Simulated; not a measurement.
# Ni2Ce2Ge2, r2SCAN: a self-consistent calculation at fixed positions

Program: an electronic-structure code (development build), plane waves with its own PAW datasets. The cell is a known structure type with other elements put in, then strained and with its atoms displaced. It was generated, and needn't be a real material.

## Input

Lengths are in Å, energies in eV and positions fractional. Keys for the starting density, mixing and convergence are left out.

```yaml
crystal:
  lattice:
    - [4.130669, 0.056352, 0.040921]
    - [0.056352, 4.267774, -0.016613]
    - [0.067217, -0.027289, 6.923279]
  atoms:
    - { symbol: Ni, position: [0.753218, 0.25246, 0.001166] }
    - { symbol: Ni, position: [0.262097, 0.759653, 0.998704] }
    - { symbol: Ce, position: [0.248673, 0.252305, 0.683561] }
    - { symbol: Ce, position: [0.749239, 0.73619, 0.326804] }
    - { symbol: Ge, position: [0.264137, 0.243811, 0.174998] }
    - { symbol: Ge, position: [0.767624, 0.741474, 0.830146] }
kpoints:
  mp_grid: { grid: [4, 4, 3], shift: [0.5, 0.5, 0.0] }
magnetization:
  spin_polarized: false
scf:
  occupations: { method: fermi_dirac }
  lower_state_search: standard
hamiltonian:
  pseudopotentials: { kind: paw }
  xc: r2scan
basis:
  ecutwfc: 500
```

## Result

- Free energy: -33479.4029 eV per cell, -5579.9005 eV per atom (its zero depends on the PAW datasets)
- Energy extrapolated to zero smearing: -33479.1723 eV per cell
- Valence electrons: 88
- k-points at the start of the run: 24
- Spin: not polarised

Electrons near each atom are the smooth valence density's integral over a sphere (radii in Å: Ni 1.38, Ce 1.40, Ge 1.40). The spheres may overlap, only waves up to 11 Å⁻¹ are summed, and the values aren't ionic charges.

| Atom | Electrons |
|---|---|
| Ni 1 | 17.87 |
| Ni 2 | 17.86 |
| Ce 3 | 9.34 |
| Ce 4 | 9.33 |
| Ge 5 | 13.25 |
| Ge 6 | 13.27 |

Long-wave Fourier components of the smooth valence density, as its integral over the cell times exp(-iG·r), in electrons:

| h k l | d, Å | Re | Im |
|---|---|---|---|
| 0 0 1 | 6.922 | 37.7 | 0.10 |
| 0 1 0 | 4.266 | -0.20 | -0.07 |
| 1 0 0 | 4.129 | -0.57 | 0.01 |
| 0 1 -1 | 3.646 | 9.26 | 0.42 |
| 0 1 1 | 3.619 | -7.57 | -0.55 |
| 1 0 1 | 3.577 | -8.64 | 1.94 |
| 1 0 -1 | 3.516 | 7.32 | -1.95 |
| 0 0 2 | 3.461 | 9.98 | 0.88 |
| 1 1 0 | 3.008 | -1.18 | -1.70 |
| 1 -1 0 | 2.928 | 0.49 | -2.79 |
| 1 1 1 | 2.767 | 20.5 | -1.63 |
| 1 1 -1 | 2.750 | 21.1 | -1.68 |
| 1 -1 1 | 2.716 | -20.9 | -0.96 |
| 0 1 -2 | 2.699 | 21.9 | 1.75 |

This state isn't known to be the ground state.
